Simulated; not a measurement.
# B2Tb, r2SCAN: a self-consistent calculation at fixed positions

Program: an electronic-structure code (development build), plane waves with its own PAW datasets. The cell is strained, with displaced atoms. It was generated, and needn't be a real material.

## Input

Lengths are in Å, energies in eV and positions fractional. Keys for the starting density, mixing and convergence are left out.

```yaml
crystal:
  lattice:
    - [3.279932, 0.011647, 0.000182]
    - [-1.62988, 2.846302, -0.005602]
    - [0.000215, -0.007507, 3.865067]
  atoms:
    - { symbol: B, position: [0.375123, 0.668891, 0.487766] }
    - { symbol: B, position: [0.693747, 0.348041, 0.511119] }
    - { symbol: Tb, position: [0.962836, 0.949196, 0.973978] }
kpoints:
  mp_grid: { grid: [6, 6, 5], shift: [0.0, 0.5, 0.0] }
magnetization:
  spin_polarized: false
scf:
  occupations: { method: fermi_dirac, width: 0.142 }
  lower_state_search: standard
hamiltonian:
  pseudopotentials: { kind: paw }
  xc: r2scan
basis:
  ecutwfc: 500
```

## Result

- Free energy: -10265.7350 eV per cell, -3421.9117 eV per atom (its zero depends on the PAW datasets)
- Energy extrapolated to zero smearing: -10265.6628 eV per cell
- Valence electrons: 25
- k-points at the start of the run: 90
- Spin: not polarised

Electrons near each atom are the smooth valence density's integral over a sphere (radii in Å: B 1.15, Tb 1.40). The spheres may overlap, only waves up to 11 Å⁻¹ are summed, and the values aren't ionic charges.

| Atom | Electrons |
|---|---|
| B 1 | 2.99 |
| B 2 | 3.00 |
| Tb 3 | 17.06 |

Long-wave Fourier components of the smooth valence density, as the integral over the cell of the density times exp(-iG·r), in electrons:

| h k l | d, Å | Re | Im |
|---|---|---|---|
| 0 0 1 | 3.865 | 9.69 | 2.25 |
| 1 0 0 | 2.852 | 9.40 | 2.90 |
| 0 1 0 | 2.852 | 9.13 | 3.58 |
| 1 -1 0 | 2.835 | 9.93 | -0.76 |
| 0 1 -1 | 2.299 | 9.69 | 1.36 |
| 1 0 -1 | 2.297 | 9.98 | 0.40 |
| 1 0 1 | 2.293 | 9.05 | 3.28 |
| 0 1 1 | 2.291 | 8.95 | 4.09 |
| 1 -1 1 | 2.288 | 9.73 | 0.55 |
| 1 -1 -1 | 2.284 | 9.23 | -2.29 |
| 0 0 2 | 1.933 | 7.54 | 2.30 |
| 1 1 0 | 1.650 | 4.98 | 2.85 |
| 2 -1 0 | 1.640 | 5.62 | 0.75 |
| 1 -2 0 | 1.640 | 5.25 | -2.19 |

This state isn't known to be the ground state. Spin polarisation was switched off, and a magnetic state may lie much lower.
